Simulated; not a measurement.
# Ni2FeC6N6H, PBE: a self-consistent calculation at fixed positions

Program: an electronic-structure code (development build), plane waves with its own PAW datasets. The cell is a crystal's, with a point defect. It was generated, and needn't be a real material. It carries a charge of -1 e.

## Input

Lengths are in Å, energies in eV and positions fractional. Keys for the starting density, mixing and convergence are left out.

```yaml
crystal:
  lattice:
    - [0.032009, 5.24804, 5.252799]
    - [4.911234, 0.066185, 5.218622]
    - [4.891525, 5.194155, 0.085894]
  atoms:
    - { symbol: Ni, position: [0.495268, 0.500264, 0.509673], spin: 2.0 }
    - { symbol: Ni, position: [0.254575, 0.242328, 0.264721], spin: -2.0 }
    - { symbol: Fe, position: [0.997942, 0.005235, 0.003796], spin: 4.0 }
    - { symbol: C, position: [0.810352, 0.18808, 0.1892] }
    - { symbol: C, position: [0.812461, 0.191623, 0.804805] }
    - { symbol: C, position: [0.188449, 0.812494, 0.806441] }
    - { symbol: C, position: [0.193974, 0.810632, 0.194947] }
    - { symbol: C, position: [0.810018, 0.805628, 0.186611] }
    - { symbol: C, position: [0.186712, 0.187252, 0.813892] }
    - { symbol: "N", position: [0.686898, 0.310695, 0.306868] }
    - { symbol: "N", position: [0.682355, 0.314575, 0.698814] }
    - { symbol: "N", position: [0.310293, 0.684769, 0.694417] }
    - { symbol: "N", position: [0.310129, 0.694595, 0.311678] }
    - { symbol: "N", position: [0.692651, 0.698214, 0.299581] }
    - { symbol: "N", position: [0.31615, 0.301888, 0.69279] }
    - { symbol: H, position: [0.717748, 0.886742, 0.728205] }
kpoints:
  mp_grid: { grid: [3, 3, 3], shift: [0.0, 0.0, 0.5] }
magnetization:
  spin_polarized: true
scf:
  occupations: { method: fermi_dirac }
hamiltonian:
  pseudopotentials: { kind: paw }
  xc: pbe
total_charge: -1
basis:
  ecutwfc: 420
```

## Result

- Free energy: -19970.0555 eV per cell, -1248.1285 eV per atom (its zero depends on the PAW datasets)
- Energy extrapolated to zero smearing: -19969.9202 eV per cell
- Valence electrons: 108
- k-points at the start of the run: 14
- Spin: collinear
- Total spin moment of the cell: about 1.4 μB

Electrons near each atom are the smooth valence density's integral over a sphere (radii in Å: Ni 1.38, Fe 1.40, C 1.06, N 1.02, H 0.66). The spheres may overlap, only waves up to 11 Å⁻¹ are summed, and the values aren't ionic charges. The spin moments are the program's own, from other spheres that don't overlap.

| Atom | Electrons | Spin moment, μB |
|---|---|---|
| Ni 1 | 18.60 | 1.27 |
| Ni 2 | 16.71 | -1.22 |
| Fe 3 | 17.21 | 0.04 |
| C 4 | 4.70 | 0.00 |
| C 5 | 4.34 | 0.00 |
| C 6 | 4.62 | 0.00 |
| C 7 | 4.41 | 0.00 |
| C 8 | 4.58 | 0.00 |
| C 9 | 4.24 | 0.00 |
| N 10 | 5.38 | 0.03 |
| N 11 | 5.22 | 0.05 |
| N 12 | 5.44 | 0.03 |
| N 13 | 5.26 | 0.04 |
| N 14 | 5.34 | 0.04 |
| N 15 | 5.13 | 0.05 |
| H 16 | 0.46 | 0.85 |

Long-wave Fourier components of the smooth valence density, as the integral over the cell of the density times exp(-iG·r), in electrons:

| h k l | d, Å | Re | Im |
|---|---|---|---|
| 1 1 1 | 5.937 | -3.80 | 15.5 |
| 1 0 0 | 5.886 | -5.30 | -15.8 |
| 0 1 0 | 5.840 | -2.60 | -16.1 |
| 0 0 1 | 5.809 | -5.31 | -14.7 |
| 1 1 0 | 5.191 | 32.9 | 0.39 |
| 1 0 1 | 5.187 | 32.9 | 1.35 |
| 0 1 1 | 4.885 | 32.4 | -0.91 |
| 2 1 1 | 3.712 | 36.7 | -1.54 |
| 0 1 -1 | 3.628 | 35.4 | 2.35 |
| 1 2 1 | 3.576 | 35.4 | -3.58 |
| 1 1 2 | 3.560 | 35.3 | -4.23 |
| 1 -1 0 | 3.552 | 36.1 | 0.00 |
| 1 0 -1 | 3.540 | 35.9 | 3.27 |
| 2 2 1 | 3.142 | -2.03 | -14.9 |

This state isn't known to be the ground state.
